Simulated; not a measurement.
# KF6RhNd2, PBE: a self-consistent calculation at fixed positions

Program: an electronic-structure code (development build), plane waves with its own PAW datasets. The cell is a known structure type with other elements put in, at an estimated volume. It was generated, and needn't be a real material.

## Input

Lengths are in Å, energies in eV and positions fractional. Keys for the starting density, mixing and convergence are left out.

```yaml
crystal:
  lattice:
    - [0.0, 4.214233, 4.214233]
    - [4.214233, 0.0, 4.214233]
    - [4.214233, 4.214233, 0.0]
  atoms:
    - { symbol: K, position: [0.5, 0.5, 0.5] }
    - { symbol: F, position: [0.776, 0.224, 0.224] }
    - { symbol: F, position: [0.224, 0.776, 0.224] }
    - { symbol: F, position: [0.224, 0.776, 0.776] }
    - { symbol: F, position: [0.776, 0.224, 0.776] }
    - { symbol: F, position: [0.224, 0.224, 0.776] }
    - { symbol: F, position: [0.776, 0.776, 0.224] }
    - { symbol: Rh, position: [0.0, 0.0, 0.0], spin: 1.0 }
    - { symbol: Nd, position: [0.25, 0.25, 0.25], spin: -3.0 }
    - { symbol: Nd, position: [0.75, 0.75, 0.75], spin: -3.0 }
kpoints:
  mp_grid: { grid: [4, 4, 4], shift: [0.0, 0.0, 0.0] }
magnetization:
  spin_polarized: true
scf:
  occupations: { method: fermi_dirac }
hamiltonian:
  pseudopotentials: { kind: paw }
  xc: pbe
basis:
  ecutwfc: 420
```

## Result

- Free energy: -27454.2112 eV per cell, -2745.4211 eV per atom (its zero depends on the PAW datasets)
- Energy extrapolated to zero smearing: -27454.0903 eV per cell
- Valence electrons: 96
- k-points at the start of the run: 36 (the crystal's symmetry wasn't imposed)
- Spin: collinear
- Total spin moment of the cell: about -9.8 μB

Electrons near each atom are the smooth valence density's integral over a sphere (radii in Å: K 1.40, F 0.96, Rh 1.40, Nd 1.40). The spheres may overlap, only waves up to 11 Å⁻¹ are summed, and the values aren't ionic charges. The spin moments are the program's own, from other spheres that don't overlap.

| Atom | Electrons | Spin moment, μB |
|---|---|---|
| K 1 | 8.15 | -0.02 |
| F 2 | 6.77 | -0.02 |
| F 3 | 6.77 | -0.02 |
| F 4 | 6.77 | -0.02 |
| F 5 | 6.77 | -0.02 |
| F 6 | 6.77 | -0.02 |
| F 7 | 6.77 | -0.02 |
| Rh 8 | 17.71 | -0.39 |
| Nd 9 | 11.61 | -3.97 |
| Nd 10 | 11.61 | -3.97 |

Long-wave Fourier components of the smooth valence density, as its integral over the cell times exp(-iG·r), in electrons:

| h k l | d, Å | Re | Im |
|---|---|---|---|
| 0 0 1 | 4.866 | 13.2 | 0.00 |
| 0 1 0 | 4.866 | 13.2 | 0.00 |
| 1 0 0 | 4.866 | 13.2 | 0.00 |
| 1 1 1 | 4.866 | 13.2 | 0.00 |
| 0 1 1 | 4.214 | 14.2 | 0.00 |
| 1 0 1 | 4.214 | 14.2 | 0.00 |
| 1 1 0 | 4.214 | 14.2 | 0.00 |
| 0 1 -1 | 2.980 | 19.3 | 0.00 |
| 1 0 -1 | 2.980 | 19.3 | 0.00 |
| 1 1 2 | 2.980 | 19.3 | 0.00 |
| 1 2 1 | 2.980 | 19.3 | 0.00 |
| 1 -1 0 | 2.980 | 19.3 | 0.00 |
| 2 1 1 | 2.980 | 19.3 | 0.00 |
| 0 1 2 | 2.541 | 3.47 | 0.00 |

This state isn't known to be the ground state. An open f shell has many self-consistent states, and a run often ends in a higher one.
